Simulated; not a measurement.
# K2MnSe2O6, PBEsol +U: a self-consistent calculation at fixed positions

Program: an electronic-structure code (development build), plane waves with its own PAW datasets. The cell is a slab in vacuum. It was generated, and needn't be a real material.

## Input

Lengths are in Å, energies in eV and positions fractional. Keys for the starting density, mixing and convergence are left out.

```yaml
crystal:
  lattice:
    - [5.725565, 0.0, 0.0]
    - [-2.767678, -6.471048, 0.0]
    - [0.0, 0.0, 15.908818]
  atoms:
    - { symbol: K, position: [0.308252, 0.549314, 0.085788] }
    - { symbol: K, position: [0.153104, 0.246696, 0.269788] }
    - { symbol: Mn, position: [0.043144, 0.978706, 0.028068] }
    - { symbol: Se, position: [0.908807, 0.74476, 0.216686] }
    - { symbol: Se, position: [0.576172, 0.008407, 0.13831] }
    - { symbol: O, position: [0.900583, 0.699681, 0.107438] }
    - { symbol: O, position: [0.072674, 0.620926, 0.253541] }
    - { symbol: O, position: [0.621303, 0.603533, 0.251094] }
    - { symbol: O, position: [0.587485, 0.057854, 0.252308] }
    - { symbol: O, position: [0.846778, 0.142521, 0.104177] }
    - { symbol: O, position: [0.405314, 0.154326, 0.108511] }
kpoints:
  mp_grid: { grid: [4, 3, 1], shift: [0.0, 0.0, 0.0] }
magnetization:
  spin_polarized: false
scf:
  occupations: { method: fermi_dirac }
  lower_state_search: "off"
hamiltonian:
  pseudopotentials: { kind: paw }
  xc: pbesol
  hubbard:
    projectors: all-electron-ortho-atomic
    sites: [{ species: Mn, l: d, u_eff: 2.78 }]
basis:
  ecutwfc: 420
```

## Result

- Free energy: -21102.4672 eV per cell, -1918.4061 eV per atom (its zero depends on the PAW datasets)
- Energy extrapolated to zero smearing: -21102.3428 eV per cell
- Valence electrons: 101
- k-points at the start of the run: 7
- Spin: not polarised

Electrons near each atom are the smooth valence density's integral over a sphere (radii in Å: K 1.40, Mn 1.40, Se 1.40, O 0.95). The spheres may overlap, only waves up to 11 Å⁻¹ are summed, and the values aren't ionic charges.

| Atom | Electrons |
|---|---|
| K 1 | 7.81 |
| K 2 | 7.79 |
| Mn 3 | 13.89 |
| Se 4 | 17.15 |
| Se 5 | 16.93 |
| O 6 | 5.64 |
| O 7 | 5.75 |
| O 8 | 5.71 |
| O 9 | 5.49 |
| O 10 | 5.88 |
| O 11 | 5.64 |

Eigenvalues of the Hubbard occupation matrices (for one spin):

- Mn 3 3d: 0.07 0.09 0.78 0.97 0.99

Long-wave Fourier components of the smooth valence density, as its integral over the cell times exp(-iG·r), in electrons:

| h k l | d, Å | Re | Im |
|---|---|---|---|
| 0 0 1 | 15.909 | 47.9 | -72.3 |
| 0 0 2 | 7.954 | -20.7 | -47.2 |
| 0 1 0 | 6.471 | 21.8 | 11.8 |
| 0 1 1 | 5.994 | 30.3 | -4.93 |
| 0 1 -1 | 5.994 | 9.43 | 12.7 |
| 0 0 3 | 5.303 | -12.6 | -1.48 |
| 1 0 0 | 5.264 | 12.5 | 6.85 |
| 1 -1 0 | 5.207 | 7.45 | -7.05 |
| 0 1 2 | 5.020 | 16.4 | -25.2 |
| 0 1 -2 | 5.020 | 5.94 | 7.45 |
| 1 0 1 | 4.998 | 15.9 | -3.74 |
| 1 0 -1 | 4.998 | -2.64 | 5.72 |
| 1 -1 1 | 4.949 | -0.27 | -2.82 |
| 1 -1 -1 | 4.949 | 10.2 | -2.38 |

This state isn't known to be the ground state.
